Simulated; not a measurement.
# O4C4H2Gd2, a composed functional: a self-consistent calculation at fixed positions

Program: an electronic-structure code (development build), plane waves with its own PAW datasets. The cell is a known structure type with other elements put in, at an estimated volume. It was generated, and needn't be a real material.

## Input

Lengths are in Å, energies in eV and positions fractional. Keys for the starting density, mixing and convergence are left out.

```yaml
crystal:
  lattice:
    - [3.73317862, 0.0, 0.0]
    - [1.08180752, 5.40412038, 0.0]
    - [0.49276396, 1.85050157, 8.13296779]
  atoms:
    - { symbol: O, position: [0.89721, 0.81525, 0.71909] }
    - { symbol: O, position: [0.10279, 0.18475, 0.28091] }
    - { symbol: O, position: [0.59625, 0.27147, 0.64509] }
    - { symbol: O, position: [0.40375, 0.72853, 0.35491] }
    - { symbol: C, position: [0.7996, 0.06094, 0.75257] }
    - { symbol: C, position: [0.2004, 0.93906, 0.24743] }
    - { symbol: C, position: [0.9194, 0.10644, 0.93227] }
    - { symbol: C, position: [0.0806, 0.89356, 0.06773] }
    - { symbol: H, position: [0.860289, 0.321404, 0.94742] }
    - { symbol: H, position: [0.139711, 0.678596, 0.05258] }
    - { symbol: Gd, position: [0.4499, 0.6788, 0.6228] }
    - { symbol: Gd, position: [0.5501, 0.3212, 0.3772] }
kpoints:
  mp_grid: { grid: [5, 4, 3], shift: [0.0, 0.5, 0.5] }
magnetization:
  spin_polarized: false
scf:
  occupations: { method: fermi_dirac }
  lower_state_search: standard
hamiltonian:
  pseudopotentials: { kind: paw }
  xc: { exchange: r2scan, correlation: pbe }
basis:
  ecutwfc: 500
```

## Result

- Free energy: -21987.1130 eV per cell, -1832.2594 eV per atom (its zero depends on the PAW datasets)
- Energy extrapolated to zero smearing: -21987.0816 eV per cell
- Valence electrons: 78
- k-points at the start of the run: 30
- Spin: not polarised

Electrons near each atom are the smooth valence density's integral over a sphere (radii in Å: O 0.95, C 1.06, H 0.66, Gd 1.40). The spheres may overlap, only waves up to 11 Å⁻¹ are summed, and the values aren't ionic charges.

| Atom | Electrons |
|---|---|
| O 1 | 5.90 |
| O 2 | 5.90 |
| O 3 | 5.92 |
| O 4 | 5.92 |
| C 5 | 4.41 |
| C 6 | 4.41 |
| C 7 | 4.04 |
| C 8 | 4.04 |
| H 9 | 0.75 |
| H 10 | 0.75 |
| Gd 11 | 16.17 |
| Gd 12 | 16.17 |

Long-wave Fourier components of the smooth valence density, as its integral over the cell times exp(-iG·r), in electrons:

| h k l | d, Å | Re | Im |
|---|---|---|---|
| 0 0 1 | 8.133 | -24.1 | 0.00 |
| 0 1 0 | 5.269 | 0.83 | 0.00 |
| 0 1 1 | 4.952 | -1.37 | 0.00 |
| 0 0 2 | 4.066 | -11.7 | 0.00 |
| 0 1 -1 | 4.033 | 25.5 | 0.00 |
| 1 0 0 | 3.660 | -16.3 | 0.00 |
| 0 1 2 | 3.633 | 13.5 | 0.00 |
| 1 0 1 | 3.356 | 13.4 | 0.00 |
| 1 0 -1 | 3.320 | 34.4 | 0.00 |
| 1 1 0 | 3.312 | 28.4 | 0.00 |
| 1 1 1 | 3.246 | -15.4 | 0.00 |
| 0 1 -2 | 2.921 | -21.5 | 0.00 |
| 1 1 -1 | 2.916 | -3.83 | 0.00 |
| 1 1 2 | 2.785 | -2.70 | 0.00 |

This state isn't known to be the ground state.
